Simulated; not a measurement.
# Ce2H2Ge2Rh2, PBE: a self-consistent calculation at fixed positions

Program: an electronic-structure code (development build), plane waves with its own PAW datasets. The cell is a known structure type with other elements put in, then strained and with its atoms displaced. It was generated, and needn't be a real material.

## Input

Lengths are in Å, energies in eV and positions fractional. Keys for the starting density, mixing and convergence are left out.

```yaml
crystal:
  lattice:
    - [4.064643, 0.0867, -0.126525]
    - [0.0867, 3.964174, -0.002886]
    - [-0.242245, -0.005526, 7.91567]
  atoms:
    - { symbol: Ce, position: [0.235082, 0.257034, 0.668899] }
    - { symbol: Ce, position: [0.737829, 0.745418, 0.324041] }
    - { symbol: H, position: [0.213216, 0.750776, 0.497179] }
    - { symbol: H, position: [0.727788, 0.24076, 0.491606] }
    - { symbol: Ge, position: [0.24543, 0.295016, 0.169526] }
    - { symbol: Ge, position: [0.764317, 0.738354, 0.828014] }
    - { symbol: Rh, position: [0.740093, 0.236373, 0.996973] }
    - { symbol: Rh, position: [0.23512, 0.744964, 0.999623] }
kpoints:
  mp_grid: { grid: [5, 5, 3], shift: [0.5, 0.5, 0.5] }
magnetization:
  spin_polarized: false
scf:
  occupations: { method: fermi_dirac }
  lower_state_search: "off"
hamiltonian:
  pseudopotentials: { kind: paw }
  xc: pbe
basis:
  ecutwfc: 420
```

## Result

- Free energy: -34584.1944 eV per cell, -4323.0243 eV per atom (its zero depends on the PAW datasets)
- Energy extrapolated to zero smearing: -34584.0065 eV per cell
- Valence electrons: 88
- k-points at the start of the run: 38
- Spin: not polarised

Electrons near each atom are the smooth valence density's integral over a sphere (radii in Å: Ce 1.40, H 0.66, Ge 1.40, Rh 1.40). The spheres may overlap, only waves up to 11 Å⁻¹ are summed, and the values aren't ionic charges.

| Atom | Electrons |
|---|---|
| Ce 1 | 9.33 |
| Ce 2 | 9.33 |
| H 3 | 0.66 |
| H 4 | 0.66 |
| Ge 5 | 13.51 |
| Ge 6 | 13.49 |
| Rh 7 | 16.56 |
| Rh 8 | 16.65 |

Long-wave Fourier components of the smooth valence density, as its integral over the cell times exp(-iG·r), in electrons:

| h k l | d, Å | Re | Im |
|---|---|---|---|
| 0 0 1 | 7.904 | 32.7 | 0.15 |
| 1 0 0 | 4.056 | 1.94 | 0.02 |
| 0 1 0 | 3.961 | -3.68 | 0.46 |
| 0 0 2 | 3.952 | 7.79 | 0.15 |
| 1 0 -1 | 3.703 | 9.07 | -1.43 |
| 0 1 1 | 3.542 | -8.69 | 2.15 |
| 0 1 -1 | 3.541 | 6.71 | -1.54 |
| 1 0 1 | 3.522 | -7.63 | 1.51 |
| 1 0 -2 | 2.922 | 23.2 | -0.36 |
| 1 1 0 | 2.897 | -5.13 | 5.07 |
| 0 1 2 | 2.799 | -18.8 | 1.06 |
| 0 1 -2 | 2.797 | 23.9 | -2.39 |
| 1 -1 0 | 2.775 | 4.38 | 1.46 |
| 1 1 -1 | 2.759 | 11.7 | 4.02 |

This state isn't known to be the ground state.
